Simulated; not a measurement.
# O8Tl4Cr4, PBE +U: a self-consistent calculation at fixed positions

Program: an electronic-structure code (development build), plane waves with its own PAW datasets. The cell is a known structure type with other elements put in, at an estimated volume. It was generated, and needn't be a real material.

## Input

Lengths are in Å, energies in eV and positions fractional. Keys for the starting density, mixing and convergence are left out.

```yaml
crystal:
  lattice:
    - [2.68414965, 4.64908015, 0.0]
    - [-2.68414965, 4.64908015, 0.0]
    - [-5.36829929, 3.0993801, 9.22558824]
  atoms:
    - { symbol: O, position: [0.5, 0.5, 0.0], spin: 0.0 }
    - { symbol: O, position: [0.5, 0.5, 0.5], spin: 0.0 }
    - { symbol: O, position: [0.0, 0.5, 0.0], spin: 0.0 }
    - { symbol: O, position: [0.0, 0.5, 0.5], spin: 0.0 }
    - { symbol: O, position: [0.5, 0.0, 0.0], spin: 0.0 }
    - { symbol: O, position: [0.5, 0.0, 0.5], spin: 0.0 }
    - { symbol: O, position: [0.5, 0.0, 0.25], spin: 0.0 }
    - { symbol: O, position: [0.5, 0.0, 0.75], spin: 0.0 }
    - { symbol: Tl, position: [0.123, 0.754, 0.1845], spin: 0.0 }
    - { symbol: Tl, position: [0.123, 0.754, 0.6845], spin: 0.0 }
    - { symbol: Tl, position: [0.877, 0.246, 0.3155], spin: 0.0 }
    - { symbol: Tl, position: [0.877, 0.246, 0.8155], spin: 0.0 }
    - { symbol: Cr, position: [0.381, 0.238, 0.0715], spin: 3.0 }
    - { symbol: Cr, position: [0.381, 0.238, 0.5715], spin: 3.0 }
    - { symbol: Cr, position: [0.619, 0.762, 0.4285], spin: 3.0 }
    - { symbol: Cr, position: [0.619, 0.762, 0.9285], spin: 3.0 }
kpoints:
  mp_grid: { grid: [4, 5, 2], shift: [0.5, 0.0, 0.0] }
magnetization:
  spin_polarized: true
scf:
  occupations: { method: fermi_dirac }
hamiltonian:
  pseudopotentials: { kind: paw }
  xc: pbe
  hubbard:
    projectors: all-electron-ortho-atomic
    sites: [{ species: Cr, l: d, u: 3.97, j: 0.79 }]
basis:
  ecutwfc: 420
```

## Result

- Free energy: -63810.8126 eV per cell, -3988.1758 eV per atom (its zero depends on the PAW datasets)
- Energy extrapolated to zero smearing: -63810.6785 eV per cell
- Valence electrons: 156
- k-points at the start of the run: 20 (the crystal's symmetry wasn't imposed)
- Spin: collinear
- Total spin moment of the cell: about 0.4 μB

Electrons near each atom are the smooth valence density's integral over a sphere (radii in Å: O 0.95, Tl 1.40, Cr 1.40). The spheres may overlap, only waves up to 11 Å⁻¹ are summed, and the values aren't ionic charges. The spin moments are the program's own, from other spheres that don't overlap.

| Atom | Electrons | Spin moment, μB |
|---|---|---|
| O 1 | 5.90 | -0.01 |
| O 2 | 5.90 | -0.01 |
| O 3 | 5.90 | -0.01 |
| O 4 | 5.90 | -0.01 |
| O 5 | 5.90 | -0.01 |
| O 6 | 5.90 | -0.01 |
| O 7 | 5.97 | -0.01 |
| O 8 | 5.97 | -0.01 |
| Tl 9 | 11.23 | -0.01 |
| Tl 10 | 11.23 | -0.01 |
| Tl 11 | 11.23 | 0.01 |
| Tl 12 | 11.23 | 0.01 |
| Cr 13 | 16.52 | 1.25 |
| Cr 14 | 16.52 | 1.25 |
| Cr 15 | 16.53 | -1.10 |
| Cr 16 | 16.53 | -1.10 |

Long-wave Fourier components of the smooth valence density, as its integral over the cell times exp(-iG·r), in electrons:

| h k l | d, Å | Re | Im |
|---|---|---|---|
| 0 0 2 | 4.613 | 23.6 | 0.00 |
| 1 0 0 | 4.407 | -27.1 | 0.00 |
| 0 1 2 | 4.407 | -27.1 | 0.00 |
| 1 1 0 | 4.407 | -27.1 | 0.00 |
| 0 1 0 | 3.859 | 4.01 | 0.00 |
| 1 0 -2 | 3.859 | 4.02 | 0.00 |
| 1 1 2 | 3.859 | 4.01 | 0.00 |
| 1 1 -2 | 2.776 | -60.1 | 0.00 |
| 1 0 2 | 2.776 | -60.1 | 0.00 |
| 0 1 4 | 2.776 | -60.0 | 0.00 |
| 1 -1 -2 | 2.684 | 58.5 | 0.00 |
| 2 1 0 | 2.684 | 58.5 | 0.00 |
| 1 2 2 | 2.684 | 58.5 | 0.00 |
| 0 1 -2 | 2.378 | -4.53 | 0.00 |

This state isn't known to be the ground state.
